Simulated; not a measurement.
# O4Ta4N4, a composed functional: a self-consistent calculation at fixed positions

Program: an electronic-structure code (development build), plane waves with its own PAW datasets. The cell is strained, with displaced atoms. It was generated, and needn't be a real material.

## Input

Lengths are in Å, energies in eV and positions fractional. Keys for the starting density, mixing and convergence are left out.

```yaml
crystal:
  lattice:
    - [0.031653, 3.96569, 0.035958]
    - [6.45197, -1.930022, 0.019933]
    - [1.967318, -0.042932, -6.439234]
  atoms:
    - { symbol: O, position: [0.135624, 0.263522, 0.795433] }
    - { symbol: O, position: [0.866616, 0.723322, 0.217742] }
    - { symbol: O, position: [0.347494, 0.714586, 0.512812] }
    - { symbol: O, position: [0.629801, 0.270435, 0.493968] }
    - { symbol: Ta, position: [0.603183, 0.206518, 0.793817] }
    - { symbol: Ta, position: [0.408633, 0.797822, 0.203029] }
    - { symbol: Ta, position: [0.306152, 0.627807, 0.799485] }
    - { symbol: Ta, position: [0.684034, 0.372444, 0.184553] }
    - { symbol: "N", position: [0.765164, 0.512375, 0.846287] }
    - { symbol: "N", position: [0.23481, 0.468737, 0.148191] }
    - { symbol: "N", position: [0.445987, 0.889943, 0.86341] }
    - { symbol: "N", position: [0.560124, 0.101322, 0.13664] }
kpoints:
  mp_grid: { grid: [5, 3, 3], shift: [0.5, 0.0, 0.5] }
magnetization:
  spin_polarized: false
scf:
  occupations: { method: fermi_dirac }
  lower_state_search: "off"
hamiltonian:
  pseudopotentials: { kind: paw }
  xc:
    exchange: { pbe: { weight: 1.0, kappa: 1.271, mu: 0.2483 } }
    correlation: pbesol
basis:
  ecutwfc: 420
```

## Result

- Free energy: -43850.0517 eV per cell, -3654.1710 eV per atom (its zero depends on the PAW datasets)
- Energy extrapolated to zero smearing: -43850.0517 eV per cell
- Valence electrons: 96
- k-points at the start of the run: 23
- Spin: not polarised

Electrons near each atom are the smooth valence density's integral over a sphere (radii in Å: O 0.95, Ta 1.40, N 1.02). The spheres may overlap, only waves up to 11 Å⁻¹ are summed, and the values aren't ionic charges.

| Atom | Electrons |
|---|---|
| O 1 | 5.79 |
| O 2 | 5.77 |
| O 3 | 5.82 |
| O 4 | 5.76 |
| Ta 5 | 11.72 |
| Ta 6 | 11.64 |
| Ta 7 | 11.87 |
| Ta 8 | 11.70 |
| N 9 | 5.11 |
| N 10 | 5.06 |
| N 11 | 5.20 |
| N 12 | 5.25 |

Long-wave Fourier components of the smooth valence density, as its integral over the cell times exp(-iG·r), in electrons:

| h k l | d, Å | Re | Im |
|---|---|---|---|
| 0 0 1 | 6.450 | 16.6 | 0.68 |
| 0 1 0 | 6.196 | -14.0 | -0.61 |
| 0 1 1 | 5.290 | 7.36 | -1.37 |
| 0 1 -1 | 3.939 | -10.3 | -0.62 |
| 1 0 0 | 3.799 | -25.7 | -0.08 |
| 1 -1 0 | 3.754 | -26.2 | -0.03 |
| 1 -1 -1 | 3.402 | 4.70 | 1.11 |
| 1 0 1 | 3.379 | 5.94 | 1.01 |
| 0 1 2 | 3.270 | 5.40 | -0.17 |
| 0 0 2 | 3.225 | -24.2 | -1.10 |
| 1 0 -1 | 3.177 | -9.29 | 0.40 |
| 0 2 1 | 3.170 | 22.3 | 1.56 |
| 1 -1 1 | 3.107 | -8.04 | -0.66 |
| 0 2 0 | 3.098 | -20.4 | -0.33 |

This state isn't known to be the ground state.
